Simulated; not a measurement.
# EuSnNi4, PBE with spin-orbit coupling: a self-consistent calculation at fixed positions

Program: an electronic-structure code (development build), plane waves with its own PAW datasets. The cell is a known structure type with other elements put in, at an estimated volume. It was generated, and needn't be a real material.

## Input

Lengths are in Å, energies in eV and positions fractional. Keys for the starting density, mixing and convergence are left out.

```yaml
crystal:
  lattice:
    - [0.0, 3.626816, 3.626816]
    - [3.626816, 0.0, 3.626816]
    - [3.626816, 3.626816, 0.0]
  atoms:
    - { symbol: Eu, position: [0.0, 0.0, 0.0], spin: 7, spin_axis: [0.53452, 0.80178, 0.26726] }
    - { symbol: Sn, position: [0.25, 0.25, 0.25] }
    - { symbol: Ni, position: [0.623, 0.623, 0.623], spin: 2, spin_axis: [-0.8165, -0.40825, 0.40825] }
    - { symbol: Ni, position: [0.131, 0.623, 0.623], spin: 2, spin_axis: [0.53452, 0.80178, 0.26726] }
    - { symbol: Ni, position: [0.623, 0.623, 0.131], spin: 2, spin_axis: [-0.8165, -0.40825, 0.40825] }
    - { symbol: Ni, position: [0.623, 0.131, 0.623], spin: 2, spin_axis: [0.53452, 0.80178, 0.26726] }
kpoints:
  mp_grid: { grid: [4, 4, 4], shift: [0.0, 0.0, 0.0] }
magnetization:
  noncollinear: true
  spin_orbit: true
scf:
  occupations: { method: fermi_dirac, width: 0.0962 }
hamiltonian:
  pseudopotentials: { kind: paw_fr }
  xc: pbe
basis:
  ecutwfc: 420
```

## Result

- Free energy: -38163.7246 eV per cell, -6360.6208 eV per atom (its zero depends on the PAW datasets)
- Energy extrapolated to zero smearing: -38163.6000 eV per cell
- Valence electrons: 103
- k-points at the start of the run: 64
- Spin: spinor wavefunctions
- Total spin moment of the cell: about (3.5, 5.1, 1.6) μB

Electrons near each atom are the smooth valence density's integral over a sphere (radii in Å: Eu 1.40, Sn 1.40, Ni 1.38). The spheres may overlap, only waves up to 11 Å⁻¹ are summed, and the values aren't ionic charges. The spin moments are the program's own, under a smooth weight round each atom that overlaps its neighbours', so an atom can show some of a neighbour's spin and they needn't add up to the total.

| Atom | Electrons | Spin moment (x, y, z), μB |
|---|---|---|
| Eu 1 | 14.97 | 3.36, 4.89, 1.53 |
| Sn 2 | 12.28 | 0.00, 0.00, 0.00 |
| Ni 3 | 17.64 | -0.03, -0.04, -0.01 |
| Ni 4 | 17.64 | -0.03, -0.04, -0.01 |
| Ni 5 | 17.64 | -0.03, -0.04, -0.01 |
| Ni 6 | 17.64 | -0.03, -0.04, -0.01 |

Long-wave Fourier components of the smooth valence density, as its integral over the cell times exp(-iG·r), in electrons:

| h k l | d, Å | Re | Im |
|---|---|---|---|
| 0 0 1 | 4.188 | -10.4 | 10.8 |
| 0 1 0 | 4.188 | -10.4 | 10.8 |
| 1 0 0 | 4.188 | -10.4 | 10.8 |
| 1 1 1 | 4.188 | -10.4 | -10.8 |
| 0 1 1 | 3.627 | 3.31 | 0.00 |
| 1 0 1 | 3.627 | 3.31 | 0.00 |
| 1 1 0 | 3.627 | 3.31 | 0.00 |
| 1 2 1 | 2.564 | 15.3 | 0.00 |
| 2 1 1 | 2.564 | 15.3 | 0.00 |
| 0 1 -1 | 2.564 | 15.3 | 0.00 |
| 1 0 -1 | 2.564 | 15.3 | 0.00 |
| 1 1 2 | 2.564 | 15.3 | 0.00 |
| 1 -1 0 | 2.564 | 15.3 | 0.00 |
| 0 1 2 | 2.187 | 22.4 | 21.9 |

This state isn't known to be the ground state.
